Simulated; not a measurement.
# Lu2Ge2Au2, RPBE: a self-consistent calculation at fixed positions

Program: an electronic-structure code (development build), plane waves with its own PAW datasets. The cell is a known structure type with other elements put in, at an estimated volume. It was generated, and needn't be a real material.

## Input

Lengths are in Å, energies in eV and positions fractional. Keys for the starting density, mixing and convergence are left out.

```yaml
crystal:
  lattice:
    - [2.175111, 3.767402, 0.0]
    - [-2.175111, 3.767402, 0.0]
    - [0.0, 0.0, 7.290469]
  atoms:
    - { symbol: Lu, position: [0.0, 0.0, 0.0] }
    - { symbol: Lu, position: [0.0, 0.0, 0.5] }
    - { symbol: Ge, position: [0.3333, 0.3334, 0.295] }
    - { symbol: Ge, position: [0.3334, 0.3333, 0.705] }
    - { symbol: Au, position: [0.6667, 0.6666, 0.222] }
    - { symbol: Au, position: [0.6666, 0.6667, 0.778] }
kpoints:
  mp_grid: { grid: [5, 5, 3], shift: [0.0, 0.0, 0.5] }
magnetization:
  spin_polarized: false
scf:
  occupations: { method: fermi_dirac }
  lower_state_search: "off"
hamiltonian:
  pseudopotentials: { kind: paw }
  xc: rpbe
basis:
  ecutwfc: 420
```

## Result

- Free energy: -64421.9527 eV per cell, -10736.9921 eV per atom (its zero depends on the PAW datasets)
- Energy extrapolated to zero smearing: -64421.9299 eV per cell
- Valence electrons: 116
- k-points at the start of the run: 24
- Spin: not polarised

Electrons near each atom are the smooth valence density's integral over a sphere (radii in Å: Lu 1.40, Ge 1.40, Au 1.40). The spheres may overlap, only waves up to 11 Å⁻¹ are summed, and the values aren't ionic charges.

| Atom | Electrons |
|---|---|
| Lu 1 | 22.81 |
| Lu 2 | 22.87 |
| Ge 3 | 13.15 |
| Ge 4 | 13.15 |
| Au 5 | 18.06 |
| Au 6 | 18.06 |

Long-wave Fourier components of the smooth valence density, as the integral over the cell of the density times exp(-iG·r), in electrons:

| h k l | d, Å | Re | Im |
|---|---|---|---|
| 0 0 1 | 7.290 | -1.16 | 0.00 |
| 0 1 0 | 3.767 | 13.7 | 5.21 |
| 1 0 0 | 3.767 | 13.7 | 5.21 |
| 1 1 0 | 3.767 | 13.8 | -5.21 |
| 0 0 2 | 3.645 | -5.49 | 0.00 |
| 0 1 1 | 3.347 | 0.62 | 8.90 |
| 0 1 -1 | 3.347 | 0.62 | 8.88 |
| 1 0 1 | 3.347 | 0.62 | 8.88 |
| 1 0 -1 | 3.347 | 0.62 | 8.90 |
| 1 1 1 | 3.347 | 0.62 | -8.89 |
| 1 1 -1 | 3.347 | 0.62 | -8.89 |
| 0 1 2 | 2.620 | 48.5 | -3.56 |
| 0 1 -2 | 2.620 | 48.5 | -3.56 |
| 1 0 2 | 2.620 | 48.5 | -3.56 |

This state isn't known to be the ground state.
